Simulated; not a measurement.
# Zr4O12Ba4, PBE +U: a self-consistent calculation at fixed positions

Program: an electronic-structure code (development build), plane waves with its own PAW datasets. The cell is a crystal's, with a point defect. It was generated, and needn't be a real material.

## Input

Lengths are in Å, energies in eV and positions fractional. Keys for the starting density, mixing and convergence are left out.

```yaml
crystal:
  lattice:
    - [4.23794167, 4.23794167, 0.0]
    - [-4.23794167, 4.23794167, 0.0]
    - [0.0, 0.0, 8.47588333]
  atoms:
    - { symbol: Zr, position: [0.0, 0.0, 0.0] }
    - { symbol: Zr, position: [0.0, 0.0, 0.5] }
    - { symbol: Zr, position: [0.5, 0.5, 0.008034219] }
    - { symbol: Zr, position: [0.5, 0.5, 0.491965781] }
    - { symbol: O, position: [0.25, 0.75, 0.0] }
    - { symbol: O, position: [0.25, 0.75, 0.5] }
    - { symbol: O, position: [0.75, 0.25, 0.0] }
    - { symbol: O, position: [0.75, 0.25, 0.5] }
    - { symbol: O, position: [0.25, 0.25, 0.0] }
    - { symbol: O, position: [0.25, 0.25, 0.5] }
    - { symbol: O, position: [0.75, 0.75, 0.0] }
    - { symbol: O, position: [0.75, 0.75, 0.5] }
    - { symbol: O, position: [0.0, 0.0, 0.25] }
    - { symbol: O, position: [0.0, 0.0, 0.75] }
    - { symbol: O, position: [0.5, 0.5, 0.25] }
    - { symbol: O, position: [0.5, 0.5, 0.75], spin: 1.0 }
    - { symbol: Ba, position: [0.5, 0.0, 0.25] }
    - { symbol: Ba, position: [0.5, 0.0, 0.75] }
    - { symbol: Ba, position: [0.0, 0.5, 0.25] }
    - { symbol: Ba, position: [0.0, 0.5, 0.75] }
kpoints:
  mp_grid: { grid: [3, 3, 2], shift: [0.5, 0.5, 0.5] }
magnetization:
  spin_polarized: true
scf:
  occupations: { method: fermi_dirac }
hamiltonian:
  pseudopotentials: { kind: paw }
  xc: pbe
  hubbard:
    projectors: all-electron-ortho-atomic
    sites: [{ species: O, l: p, u_eff: 6.51 }]
basis:
  ecutwfc: 420
total_charge: 1
```

## Result

- Free energy: -47359.9927 eV per cell, -2367.9996 eV per atom (its zero depends on the PAW datasets)
- Energy extrapolated to zero smearing: -47359.9926 eV per cell
- Valence electrons: 159
- k-points at the start of the run: 9 (the crystal's symmetry wasn't imposed)
- Spin: collinear
- Total spin moment of the cell: about 1.0 μB

Electrons near each atom are the smooth valence density's integral over a sphere (radii in Å: Zr 1.40, O 0.95, Ba 1.40). The spheres may overlap, only waves up to 11 Å⁻¹ are summed, and the values aren't ionic charges. The spin moments are the program's own, from other spheres that don't overlap.

| Atom | Electrons | Spin moment, μB |
|---|---|---|
| Zr 1 | 10.13 | 0.00 |
| Zr 2 | 10.13 | 0.00 |
| Zr 3 | 10.17 | -0.01 |
| Zr 4 | 10.17 | -0.01 |
| O 5 | 5.79 | 0.00 |
| O 6 | 5.79 | 0.00 |
| O 7 | 5.79 | 0.00 |
| O 8 | 5.79 | 0.00 |
| O 9 | 5.78 | 0.03 |
| O 10 | 5.78 | 0.03 |
| O 11 | 5.78 | 0.03 |
| O 12 | 5.78 | 0.03 |
| O 13 | 5.78 | 0.01 |
| O 14 | 5.79 | 0.01 |
| O 15 | 5.82 | 0.00 |
| O 16 | 5.54 | 0.80 |
| Ba 17 | 7.32 | 0.00 |
| Ba 18 | 7.32 | 0.00 |
| Ba 19 | 7.32 | 0.00 |
| Ba 20 | 7.32 | 0.00 |

Long-wave Fourier components of the smooth valence density, as its integral over the cell times exp(-iG·r), in electrons:

| h k l | d, Å | Re | Im |
|---|---|---|---|
| 0 0 1 | 8.476 | 0.00 | -1.27 |
| 0 1 0 | 5.993 | 0.30 | 0.00 |
| 1 0 0 | 5.993 | 0.30 | 0.00 |
| 0 1 1 | 4.894 | 0.00 | 1.14 |
| 0 1 -1 | 4.894 | 0.00 | -1.14 |
| 1 0 1 | 4.894 | 0.00 | 1.14 |
| 1 0 -1 | 4.894 | 0.00 | -1.14 |
| 1 1 0 | 4.238 | 30.6 | 0.00 |
| 1 -1 0 | 4.238 | 30.3 | 0.00 |
| 0 0 2 | 4.238 | 31.1 | 0.00 |
| 1 1 1 | 3.791 | 0.00 | -0.90 |
| 1 1 -1 | 3.791 | 0.00 | 0.90 |
| 1 -1 1 | 3.791 | 0.00 | -1.02 |
| 1 -1 -1 | 3.791 | 0.00 | 1.02 |

This state isn't known to be the ground state.
